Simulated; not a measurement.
# S4Rb4Mn2, PBE: a self-consistent calculation at fixed positions

Program: an electronic-structure code (development build), plane waves with its own PAW datasets. The cell matches entry 1539892 of the Crystallography Open Database, at 1.030 times its volume per atom.

## Input

Lengths are in Å, energies in eV and positions fractional. Keys for the starting density, mixing and convergence are left out.

```yaml
crystal:
  lattice:
    - [0.0, 0.0, 6.357264]
    - [7.189414, 0.0, 0.0]
    - [3.594707, 6.634984, -3.178632]
  atoms:
    - { symbol: S, position: [0.8996, 0.2877, 0.7992] }
    - { symbol: S, position: [0.1004, 0.7123, 0.2008] }
    - { symbol: S, position: [0.6004, 0.0869, 0.2008] }
    - { symbol: S, position: [0.3996, 0.9131, 0.7992] }
    - { symbol: Rb, position: [0.14885, 0.19605, 0.2977] }
    - { symbol: Rb, position: [0.85115, 0.80395, 0.7023] }
    - { symbol: Rb, position: [0.35115, 0.49375, 0.7023] }
    - { symbol: Rb, position: [0.64885, 0.50625, 0.2977] }
    - { symbol: Mn, position: [0.25, 0.0, 0.0] }
    - { symbol: Mn, position: [0.75, 0.0, 0.0] }
kpoints:
  mp_grid: { grid: [3, 3, 3], shift: [0.0, 0.0, 0.0] }
magnetization:
  spin_polarized: false
scf:
  occupations: { method: fermi_dirac }
  lower_state_search: "off"
hamiltonian:
  pseudopotentials: { kind: paw }
  xc: pbe
basis:
  ecutwfc: 420
```

## Result

- Free energy: -24480.7782 eV per cell, -2448.0778 eV per atom (its zero depends on the PAW datasets)
- Energy extrapolated to zero smearing: -24480.5576 eV per cell
- Valence electrons: 90
- k-points at the start of the run: 8
- Spin: not polarised

Electrons near each atom are the smooth valence density's integral over a sphere (radii in Å: S 1.32, Rb 1.40, Mn 1.40). The spheres may overlap, only waves up to 11 Å⁻¹ are summed, and the values aren't ionic charges.

| Atom | Electrons |
|---|---|
| S 1 | 5.26 |
| S 2 | 5.26 |
| S 3 | 5.26 |
| S 4 | 5.26 |
| Rb 5 | 7.47 |
| Rb 6 | 7.47 |
| Rb 7 | 7.47 |
| Rb 8 | 7.47 |
| Mn 9 | 14.21 |
| Mn 10 | 14.21 |

Long-wave Fourier components of the smooth valence density, as its integral over the cell times exp(-iG·r), in electrons:

| h k l | d, Å | Re | Im |
|---|---|---|---|
| 0 0 1 | 6.635 | 25.2 | 0.00 |
| 0 1 0 | 6.321 | 24.0 | 0.00 |
| 0 1 1 | 6.321 | 24.0 | 0.00 |
| 1 1 1 | 3.869 | -3.86 | 0.00 |
| 1 1 -1 | 3.869 | 3.86 | 0.00 |
| 1 -1 0 | 3.869 | 3.86 | 0.00 |
| 1 -1 -2 | 3.869 | -3.86 | 0.00 |
| 0 1 2 | 3.767 | 32.6 | 0.00 |
| 0 1 -1 | 3.767 | 32.6 | 0.00 |
| 0 2 1 | 3.595 | 5.32 | 0.00 |
| 0 0 2 | 3.317 | -3.88 | 0.00 |
| 2 0 -1 | 3.179 | 8.17 | 0.00 |
| 0 2 0 | 3.161 | 20.6 | 0.00 |
| 0 2 2 | 3.161 | 20.6 | 0.00 |

This state isn't known to be the ground state.
